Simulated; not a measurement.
# TaSi4Tl2Ni2, r2SCAN: a self-consistent calculation at fixed positions

Program: an electronic-structure code (development build), plane waves with its own PAW datasets. The cell is a stack of two films. It was generated, and needn't be a real material.

## Input

Lengths are in Å, energies in eV and positions fractional. Keys for the starting density, mixing and convergence are left out.

```yaml
crystal:
  lattice:
    - [3.367382, -0.047734, 0.004842]
    - [-0.419572, -3.295223, 0.021309]
    - [0.019268, -0.090032, 13.6071]
  atoms:
    - { symbol: Ta, position: [0.682393, 0.158533, 0.055295] }
    - { symbol: Si, position: [0.324172, 0.794842, 0.207352] }
    - { symbol: Si, position: [0.826051, 0.325941, 0.204064] }
    - { symbol: Tl, position: [0.793526, 0.792213, 0.448714] }
    - { symbol: Tl, position: [0.814286, 0.288242, 0.806444] }
    - { symbol: Ni, position: [0.304232, 0.798198, 0.930666] }
    - { symbol: Ni, position: [0.307564, 0.301451, 0.328373] }
    - { symbol: Si, position: [0.292677, 0.816629, 0.695065] }
    - { symbol: Si, position: [0.311683, 0.322483, 0.560853] }
kpoints:
  mp_grid: { grid: [5, 5, 2], shift: [0.5, 0.0, 0.5] }
magnetization:
  spin_polarized: false
scf:
  occupations: { method: fermi_dirac }
  lower_state_search: "off"
hamiltonian:
  pseudopotentials: { kind: paw }
  xc: r2scan
basis:
  ecutwfc: 500
```

## Result

- Free energy: -47101.7452 eV per cell, -5233.5272 eV per atom (its zero depends on the PAW datasets)
- Energy extrapolated to zero smearing: -47101.6554 eV per cell
- Valence electrons: 91
- k-points at the start of the run: 25
- Spin: not polarised

Electrons near each atom are the smooth valence density's integral over a sphere (radii in Å: Ta 1.40, Si 1.40, Tl 1.40, Ni 1.38). The spheres may overlap, only waves up to 11 Å⁻¹ are summed, and the values aren't ionic charges.

| Atom | Electrons |
|---|---|
| Ta 1 | 11.32 |
| Si 2 | 4.01 |
| Si 3 | 4.48 |
| Tl 4 | 11.48 |
| Tl 5 | 11.46 |
| Ni 6 | 17.51 |
| Ni 7 | 17.87 |
| Si 8 | 3.30 |
| Si 9 | 3.31 |

Long-wave Fourier components of the smooth valence density, as its integral over the cell times exp(-iG·r), in electrons:

| h k l | d, Å | Re | Im |
|---|---|---|---|
| 0 0 1 | 13.606 | 9.24 | -6.92 |
| 0 0 2 | 6.803 | 5.11 | 26.5 |
| 0 0 3 | 4.535 | 8.33 | 0.10 |
| 0 0 4 | 3.401 | -1.74 | -4.00 |
| 1 0 0 | 3.346 | -8.69 | -8.26 |
| 0 1 0 | 3.301 | 3.59 | -5.98 |
| 1 0 1 | 3.253 | -11.4 | 2.39 |
| 1 0 -1 | 3.246 | 1.33 | -7.67 |
| 0 1 1 | 3.217 | -3.67 | 6.90 |
| 0 1 -1 | 3.198 | 18.4 | 1.64 |
| 1 0 2 | 3.008 | 11.8 | 1.48 |
| 1 0 -2 | 2.998 | -17.8 | 6.36 |
| 0 1 2 | 2.985 | 7.54 | 17.8 |
| 0 1 -2 | 2.954 | 12.3 | 22.8 |

This state isn't known to be the ground state.
